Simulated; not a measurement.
# HSiSrGa, r2SCAN: a self-consistent calculation at fixed positions

Program: an electronic-structure code (development build), plane waves with its own PAW datasets. The cell is a crystal's, with a point defect. It was generated, and needn't be a real material.

## Input

Lengths are in Å, energies in eV and positions fractional. Keys for the starting density, mixing and convergence are left out.

```yaml
crystal:
  lattice:
    - [2.122152, 3.695428, -0.007289]
    - [-2.14742, 3.710016, 0.108391]
    - [-0.136652, 0.068953, 5.075392]
  atoms:
    - { symbol: H, position: [0.655127, 0.67678, 0.909372] }
    - { symbol: Si, position: [0.331659, 0.322027, 0.450305] }
    - { symbol: Sr, position: [0.986243, 0.016387, 0.998744] }
    - { symbol: Ga, position: [0.654613, 0.68044, 0.567701] }
kpoints:
  mp_grid: { grid: [5, 5, 4], shift: [0.0, 0.0, 0.0] }
magnetization:
  spin_polarized: false
scf:
  occupations: { method: gaussian, width: 0.0383 }
  lower_state_search: "off"
hamiltonian:
  pseudopotentials: { kind: paw }
  xc: r2scan
basis:
  ecutwfc: 500
```

## Result

- Free energy: -8002.2460 eV per cell, -2000.5615 eV per atom (its zero depends on the PAW datasets)
- Energy extrapolated to zero smearing: -8002.2460 eV per cell
- Valence electrons: 28
- k-points at the start of the run: 51
- Spin: not polarised

Electrons near each atom are the smooth valence density's integral over a sphere (radii in Å: H 0.66, Si 1.40, Sr 1.40, Ga 1.40). The spheres may overlap, only waves up to 11 Å⁻¹ are summed, and the values aren't ionic charges.

| Atom | Electrons |
|---|---|
| H 1 | 0.69 |
| Si 2 | 3.27 |
| Sr 3 | 8.02 |
| Ga 4 | 12.18 |

Long-wave Fourier components of the smooth valence density, as the integral over the cell of the density times exp(-iG·r), in electrons:

| h k l | d, Å | Re | Im |
|---|---|---|---|
| 0 0 1 | 5.068 | -4.77 | 4.34 |
| 0 1 0 | 3.705 | 0.19 | 7.61 |
| 1 1 0 | 3.702 | -0.89 | -7.97 |
| 1 0 0 | 3.686 | -1.38 | 7.88 |
| 0 1 1 | 3.081 | 4.34 | -8.10 |
| 1 0 -1 | 3.029 | 13.3 | -2.91 |
| 1 1 1 | 3.028 | 13.1 | 3.82 |
| 1 1 -1 | 2.952 | 5.11 | 7.52 |
| 1 0 1 | 2.935 | 5.51 | -7.15 |
| 0 1 -1 | 2.909 | 11.9 | -4.92 |
| 0 0 2 | 2.534 | 9.76 | -5.28 |
| 0 1 2 | 2.153 | 5.19 | 6.40 |
| 1 2 0 | 2.141 | 10.5 | -1.04 |
| 1 -1 0 | 2.132 | 10.4 | 1.74 |

This state isn't known to be the ground state.
